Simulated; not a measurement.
# Bi2CO5Ca, revPBE: a self-consistent calculation at fixed positions

Program: an electronic-structure code (development build), plane waves with its own PAW datasets. The cell is a crystal's, with a point defect. It was generated, and needn't be a real material.

## Input

Lengths are in Å, energies in eV and positions fractional. Keys for the starting density, mixing and convergence are left out.

```yaml
crystal:
  lattice:
    - [-0.021818, 4.069346, -0.111879]
    - [4.058933, -0.021835, -0.078748]
    - [2.157869, 2.221832, -7.646608]
  atoms:
    - { symbol: Bi, position: [0.005984, 0.006078, 0.996847] }
    - { symbol: Bi, position: [0.689893, 0.687598, 0.62945] }
    - { symbol: C, position: [0.340824, 0.33007, 0.325883] }
    - { symbol: O, position: [0.598322, 0.101996, 0.791883] }
    - { symbol: O, position: [0.103512, 0.597112, 0.804032] }
    - { symbol: O, position: [0.583592, 0.30783, 0.390837] }
    - { symbol: O, position: [0.02488, 0.309937, 0.389115] }
    - { symbol: O, position: [0.440184, 0.439398, 0.120164] }
    - { symbol: Ca, position: [0.124603, 0.147882, 0.631565] }
kpoints:
  mp_grid: { grid: [5, 5, 3], shift: [0.5, 0.5, 0.5] }
magnetization:
  spin_polarized: false
scf:
  occupations: { method: fermi_dirac }
  lower_state_search: "off"
hamiltonian:
  pseudopotentials: { kind: paw }
  xc: revpbe
basis:
  ecutwfc: 420
```

## Result

- Free energy: -29722.3801 eV per cell, -3302.4867 eV per atom (its zero depends on the PAW datasets)
- Energy extrapolated to zero smearing: -29722.3323 eV per cell
- Valence electrons: 74
- k-points at the start of the run: 38
- Spin: not polarised

Electrons near each atom are the smooth valence density's integral over a sphere (radii in Å: Bi 1.40, C 1.06, O 0.95, Ca 1.40). The spheres may overlap, only waves up to 11 Å⁻¹ are summed, and the values aren't ionic charges.

| Atom | Electrons |
|---|---|
| Bi 1 | 12.51 |
| Bi 2 | 12.89 |
| C 3 | 5.74 |
| O 4 | 5.64 |
| O 5 | 5.61 |
| O 6 | 6.05 |
| O 7 | 6.11 |
| O 8 | 5.58 |
| Ca 9 | 9.37 |

Long-wave Fourier components of the smooth valence density, as its integral over the cell times exp(-iG·r), in electrons:

| h k l | d, Å | Re | Im |
|---|---|---|---|
| 0 0 1 | 7.539 | -4.75 | 13.0 |
| 1 0 1 | 3.979 | 0.92 | -0.24 |
| 0 1 1 | 3.955 | -2.58 | 11.4 |
| 0 1 0 | 3.880 | 0.34 | -10.5 |
| 1 0 0 | 3.873 | 5.46 | 1.43 |
| 0 0 2 | 3.769 | 0.99 | -3.52 |
| 1 0 2 | 3.247 | 11.2 | 4.28 |
| 0 1 2 | 3.217 | 18.7 | -0.97 |
| 0 1 -1 | 3.099 | 17.5 | -2.48 |
| 1 0 -1 | 3.080 | 8.63 | -8.92 |
| 1 -1 0 | 2.889 | 16.5 | 0.60 |
| 1 1 1 | 2.854 | 15.3 | 2.36 |
| 1 1 2 | 2.728 | -1.67 | -5.31 |
| 1 -1 1 | 2.708 | -1.10 | -2.71 |

This state isn't known to be the ground state.
